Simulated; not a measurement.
# Eu4Ga4Sn4, PBE: a self-consistent calculation at fixed positions

Program: an electronic-structure code (development build), plane waves with its own PAW datasets. The cell matches entry 4339610 of the Crystallography Open Database, at 0.988 times its volume per atom.

## Input

Lengths are in Å, energies in eV and positions fractional. Keys for the starting density, mixing and convergence are left out.

```yaml
crystal:
  lattice:
    - [4.505931, 0.0, 0.0]
    - [-2.252965, 3.902252, 0.0]
    - [0.0, 0.0, 17.993646]
  atoms:
    - { symbol: Eu, position: [0.0, 0.0, 0.0] }
    - { symbol: Eu, position: [0.0, 0.0, 0.5] }
    - { symbol: Eu, position: [0.0, 0.0, 0.25] }
    - { symbol: Eu, position: [0.0, 0.0, 0.75] }
    - { symbol: Ga, position: [0.6667, 0.3333, 0.16205] }
    - { symbol: Ga, position: [0.3334, 0.6667, 0.66205] }
    - { symbol: Ga, position: [0.6667, 0.3333, 0.33795] }
    - { symbol: Ga, position: [0.3333, 0.6666, 0.83795] }
    - { symbol: Sn, position: [0.3333, 0.6667, 0.11684] }
    - { symbol: Sn, position: [0.6666, 0.3333, 0.61684] }
    - { symbol: Sn, position: [0.3333, 0.6667, 0.38316] }
    - { symbol: Sn, position: [0.6667, 0.3334, 0.88316] }
kpoints:
  mp_grid: { grid: [5, 5, 1], shift: [0.0, 0.0, 0.0] }
magnetization:
  spin_polarized: false
scf:
  occupations: { method: fermi_dirac }
  lower_state_search: "off"
hamiltonian:
  pseudopotentials: { kind: paw }
  xc: pbe
basis:
  ecutwfc: 420
```

## Result

- Free energy: -74275.2354 eV per cell, -6189.6030 eV per atom (its zero depends on the PAW datasets)
- Energy extrapolated to zero smearing: -74273.4683 eV per cell
- Valence electrons: 176
- k-points at the start of the run: 9
- Spin: not polarised

Electrons near each atom are the smooth valence density's integral over a sphere (radii in Å: Eu 1.40, Ga 1.40, Sn 1.40). The spheres may overlap, only waves up to 11 Å⁻¹ are summed, and the values aren't ionic charges.

| Atom | Electrons |
|---|---|
| Eu 1 | 14.67 |
| Eu 2 | 14.67 |
| Eu 3 | 14.81 |
| Eu 4 | 14.81 |
| Ga 5 | 12.08 |
| Ga 6 | 12.08 |
| Ga 7 | 12.08 |
| Ga 8 | 12.08 |
| Sn 9 | 12.35 |
| Sn 10 | 12.35 |
| Sn 11 | 12.35 |
| Sn 12 | 12.35 |

Long-wave Fourier components of the smooth valence density, as its integral over the cell times exp(-iG·r), in electrons:

| h k l | d, Å | Re | Im |
|---|---|---|---|
| 0 0 2 | 8.997 | -16.9 | 0.00 |
| 0 0 4 | 4.498 | -16.8 | 0.00 |
| 0 1 0 | 3.902 | 6.31 | 0.00 |
| 1 0 0 | 3.902 | 6.31 | 0.00 |
| 1 -1 0 | 3.902 | 6.30 | 0.00 |
| 0 1 1 | 3.814 | -7.40 | -0.01 |
| 0 1 -1 | 3.814 | 7.38 | 0.01 |
| 1 0 1 | 3.814 | 7.40 | -0.01 |
| 1 0 -1 | 3.814 | -7.38 | 0.01 |
| 1 -1 1 | 3.814 | -7.39 | 0.02 |
| 1 -1 -1 | 3.814 | 7.39 | -0.02 |
| 0 1 2 | 3.580 | 6.92 | -0.01 |
| 0 1 -2 | 3.580 | 6.92 | 0.01 |
| 1 0 2 | 3.580 | 6.92 | 0.01 |

This state isn't known to be the ground state.
